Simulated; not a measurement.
# Cl8Au4, r2SCAN: a self-consistent calculation at fixed positions

Program: an electronic-structure code (development build), plane waves with its own PAW datasets. The cell is disordered. It was generated, and needn't be a real material.

## Input

Lengths are in Å, energies in eV and positions fractional. Keys for the starting density, mixing and convergence are left out.

```yaml
crystal:
  lattice:
    - [5.374498, -0.283166, -0.853049]
    - [-0.055197, 7.375782, -0.262434]
    - [0.1463, -0.696856, 8.756848]
  atoms:
    - { symbol: Cl, position: [0.944822, 0.989509, 0.859016] }
    - { symbol: Cl, position: [0.630197, 0.637115, 0.065196] }
    - { symbol: Au, position: [0.230572, 0.256606, 0.575726] }
    - { symbol: Au, position: [0.406446, 0.022772, 0.126286] }
    - { symbol: Cl, position: [0.098337, 0.733882, 0.28191] }
    - { symbol: Cl, position: [0.599431, 0.274352, 0.890712] }
    - { symbol: Cl, position: [0.130743, 0.41714, 0.95862] }
    - { symbol: Cl, position: [0.414994, 0.903599, 0.75367] }
    - { symbol: Cl, position: [0.944473, 0.22198, 0.232035] }
    - { symbol: Cl, position: [0.581101, 0.462641, 0.342761] }
    - { symbol: Au, position: [0.777546, 0.585161, 0.699363] }
    - { symbol: Au, position: [0.724707, 0.94452, 0.476014] }
kpoints:
  mp_grid: { grid: [4, 3, 2], shift: [0.0, 0.0, 0.0] }
magnetization:
  spin_polarized: false
scf:
  occupations: { method: cold, width: 0.0179 }
  lower_state_search: "off"
hamiltonian:
  pseudopotentials: { kind: paw }
  xc: r2scan
basis:
  ecutwfc: 500
```

## Result

- Free energy: -61313.1458 eV per cell, -5109.4288 eV per atom (its zero depends on the PAW datasets)
- Energy extrapolated to zero smearing: -61313.1457 eV per cell
- Valence electrons: 132
- k-points at the start of the run: 14
- Spin: not polarised

Electrons near each atom are the smooth valence density's integral over a sphere (radii in Å: Cl 1.28, Au 1.40). The spheres may overlap, only waves up to 11 Å⁻¹ are summed, and the values aren't ionic charges.

| Atom | Electrons |
|---|---|
| Cl 1 | 5.95 |
| Cl 2 | 5.92 |
| Au 3 | 17.40 |
| Au 4 | 17.37 |
| Cl 5 | 5.94 |
| Cl 6 | 5.94 |
| Cl 7 | 5.93 |
| Cl 8 | 5.98 |
| Cl 9 | 5.97 |
| Cl 10 | 5.95 |
| Au 11 | 17.41 |
| Au 12 | 17.40 |

Long-wave Fourier components of the smooth valence density, as its integral over the cell times exp(-iG·r), in electrons:

| h k l | d, Å | Re | Im |
|---|---|---|---|
| 0 0 1 | 8.638 | -9.19 | 6.06 |
| 0 1 0 | 7.314 | 13.0 | -6.88 |
| 0 1 -1 | 5.956 | -0.82 | 15.3 |
| 1 0 0 | 5.386 | -10.2 | 10.5 |
| 0 1 1 | 5.270 | -0.60 | -13.2 |
| 1 0 -1 | 4.895 | 1.53 | -16.1 |
| 1 -1 0 | 4.490 | 12.7 | -6.67 |
| 0 0 2 | 4.319 | 1.79 | -16.9 |
| 1 0 1 | 4.303 | -14.7 | -2.86 |
| 1 1 0 | 4.198 | -33.9 | -9.49 |
| 1 1 -1 | 4.079 | 5.31 | -0.93 |
| 1 -1 -1 | 4.057 | -26.9 | -27.9 |
| 0 1 -2 | 3.938 | 17.5 | -9.11 |
| 1 -1 1 | 3.915 | -15.4 | 1.54 |

This state isn't known to be the ground state.
